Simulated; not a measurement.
# La2Sb6, a composed functional: a self-consistent calculation at fixed positions

Program: an electronic-structure code (development build), plane waves with its own PAW datasets. The cell is a known structure type with other elements put in, then strained and with its atoms displaced. It was generated, and needn't be a real material.

## Input

Lengths are in Å, energies in eV and positions fractional. Keys for the starting density, mixing and convergence are left out.

```yaml
crystal:
  lattice:
    - [5.676151, -0.045285, -0.103772]
    - [-0.045285, 5.760767, -0.055261]
    - [-0.103772, -0.055261, 5.737021]
  atoms:
    - { symbol: La, position: [0.022981, 0.991767, 7.9e-05] }
    - { symbol: La, position: [0.490689, 0.477334, 0.46046] }
    - { symbol: Sb, position: [0.262933, 0.964098, 0.504204] }
    - { symbol: Sb, position: [0.521438, 0.747883, 0.99521] }
    - { symbol: Sb, position: [0.766362, 0.008191, 0.474297] }
    - { symbol: Sb, position: [0.465372, 0.296642, 0.998678] }
    - { symbol: Sb, position: [0.046797, 0.509753, 0.741182] }
    - { symbol: Sb, position: [0.998396, 0.484853, 0.245003] }
kpoints:
  mp_grid: { grid: [3, 3, 3], shift: [0.5, 0.0, 0.5] }
magnetization:
  spin_polarized: false
scf:
  occupations: { method: fermi_dirac }
  lower_state_search: "off"
hamiltonian:
  pseudopotentials: { kind: paw }
  xc: { exchange: b88, correlation: pbe }
basis:
  ecutwfc: 420
```

## Result

- Free energy: -51580.1236 eV per cell, -6447.5154 eV per atom (its zero depends on the PAW datasets)
- Energy extrapolated to zero smearing: -51580.0156 eV per cell
- Valence electrons: 112
- k-points at the start of the run: 14
- Spin: not polarised

Electrons near each atom are the smooth valence density's integral over a sphere (radii in Å: La 1.40, Sb 1.40). The spheres may overlap, only waves up to 11 Å⁻¹ are summed, and the values aren't ionic charges.

| Atom | Electrons |
|---|---|
| La 1 | 8.46 |
| La 2 | 8.54 |
| Sb 3 | 13.27 |
| Sb 4 | 13.31 |
| Sb 5 | 13.23 |
| Sb 6 | 13.36 |
| Sb 7 | 13.26 |
| Sb 8 | 13.27 |

Long-wave Fourier components of the smooth valence density, as its integral over the cell times exp(-iG·r), in electrons:

| h k l | d, Å | Re | Im |
|---|---|---|---|
| 0 1 0 | 5.759 | -4.03 | 1.57 |
| 0 0 1 | 5.733 | 0.12 | -3.25 |
| 1 0 0 | 5.673 | 0.03 | -6.23 |
| 1 0 -1 | 4.108 | -15.2 | -1.51 |
| 0 1 -1 | 4.104 | -10.2 | -0.29 |
| 1 -1 0 | 4.075 | -5.17 | 3.51 |
| 0 1 1 | 4.024 | -14.8 | -0.32 |
| 1 1 0 | 4.009 | -6.28 | 3.35 |
| 1 0 1 | 3.961 | -4.90 | -0.66 |
| 1 1 -1 | 3.348 | -0.77 | -0.60 |
| 1 -1 -1 | 3.341 | 8.77 | 1.17 |
| 1 -1 1 | 3.302 | 8.89 | -0.93 |
| 1 1 1 | 3.226 | -4.95 | -2.22 |
| 0 2 0 | 2.880 | 24.6 | 9.42 |

This state isn't known to be the ground state.
